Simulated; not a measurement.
# As2Zn2O8, a composed functional: a self-consistent calculation at fixed positions

Program: an electronic-structure code (development build), plane waves with its own PAW datasets. The cell is a crystal's, with a point defect. It was generated, and needn't be a real material.

## Input

Lengths are in Å, energies in eV and positions fractional. Keys for the starting density, mixing and convergence are left out.

```yaml
crystal:
  lattice:
    - [5.221691, 0.1387, 0.175805]
    - [0.572485, 6.84865, -0.051496]
    - [-1.933235, -1.855798, 4.629216]
  atoms:
    - { symbol: As, position: [0.862323, 0.283006, 0.124552] }
    - { symbol: As, position: [0.132654, 0.706107, 0.831641] }
    - { symbol: Zn, position: [0.216801, 0.184985, 0.731361] }
    - { symbol: Zn, position: [0.774127, 0.795929, 0.265228] }
    - { symbol: O, position: [0.644425, 0.146934, 0.79963] }
    - { symbol: O, position: [0.369665, 0.824973, 0.191136] }
    - { symbol: O, position: [0.173433, 0.332371, 0.14385] }
    - { symbol: O, position: [0.841854, 0.675266, 0.868754] }
    - { symbol: O, position: [0.732248, 0.476241, 0.303395] }
    - { symbol: O, position: [0.258814, 0.512615, 0.7174] }
    - { symbol: O, position: [0.899301, 0.114176, 0.352166] }
    - { symbol: O, position: [0.073584, 0.874106, 0.674999] }
kpoints:
  mp_grid: { grid: [4, 3, 4], shift: [0.5, 0.5, 0.5] }
magnetization:
  spin_polarized: false
scf:
  occupations: { method: fermi_dirac }
  lower_state_search: "off"
hamiltonian:
  pseudopotentials: { kind: paw }
  xc:
    exchange: { pbe: { weight: 1.0, kappa: 0.541, mu: 0.1349 } }
    correlation: pbe
basis:
  ecutwfc: 420
```

## Result

- Free energy: -20645.6994 eV per cell, -1720.4749 eV per atom (its zero depends on the PAW datasets)
- Energy extrapolated to zero smearing: -20645.5062 eV per cell
- Valence electrons: 102
- k-points at the start of the run: 24
- Spin: not polarised

Electrons near each atom are the smooth valence density's integral over a sphere (radii in Å: As 1.40, Zn 1.40, O 0.95). The spheres may overlap, only waves up to 11 Å⁻¹ are summed, and the values aren't ionic charges.

| Atom | Electrons |
|---|---|
| As 1 | 16.95 |
| As 2 | 18.22 |
| Zn 3 | 11.09 |
| Zn 4 | 11.18 |
| O 5 | 5.67 |
| O 6 | 5.55 |
| O 7 | 5.69 |
| O 8 | 5.71 |
| O 9 | 5.81 |
| O 10 | 6.12 |
| O 11 | 5.52 |
| O 12 | 5.81 |

Long-wave Fourier components of the smooth valence density, as its integral over the cell times exp(-iG·r), in electrons:

| h k l | d, Å | Re | Im |
|---|---|---|---|
| 0 1 0 | 6.349 | -1.46 | 0.78 |
| 1 0 0 | 4.911 | 26.5 | 1.15 |
| 0 1 -1 | 4.677 | -0.82 | -2.19 |
| 0 0 1 | 4.673 | 14.4 | 2.54 |
| 1 0 -1 | 4.122 | -26.8 | -2.72 |
| 1 1 -1 | 4.072 | 24.5 | -1.83 |
| 1 -1 0 | 3.931 | -3.74 | 1.14 |
| 1 1 0 | 3.840 | 1.52 | 1.50 |
| 0 2 -1 | 3.240 | -43.4 | -0.52 |
| 0 1 1 | 3.236 | -10.6 | -0.09 |
| 0 2 0 | 3.174 | -30.3 | -2.56 |
| 1 -1 -1 | 3.057 | -28.9 | 2.99 |
| 1 2 -1 | 2.996 | 3.73 | 2.23 |
| 1 -1 1 | 2.961 | 2.25 | -0.37 |

This state isn't known to be the ground state.
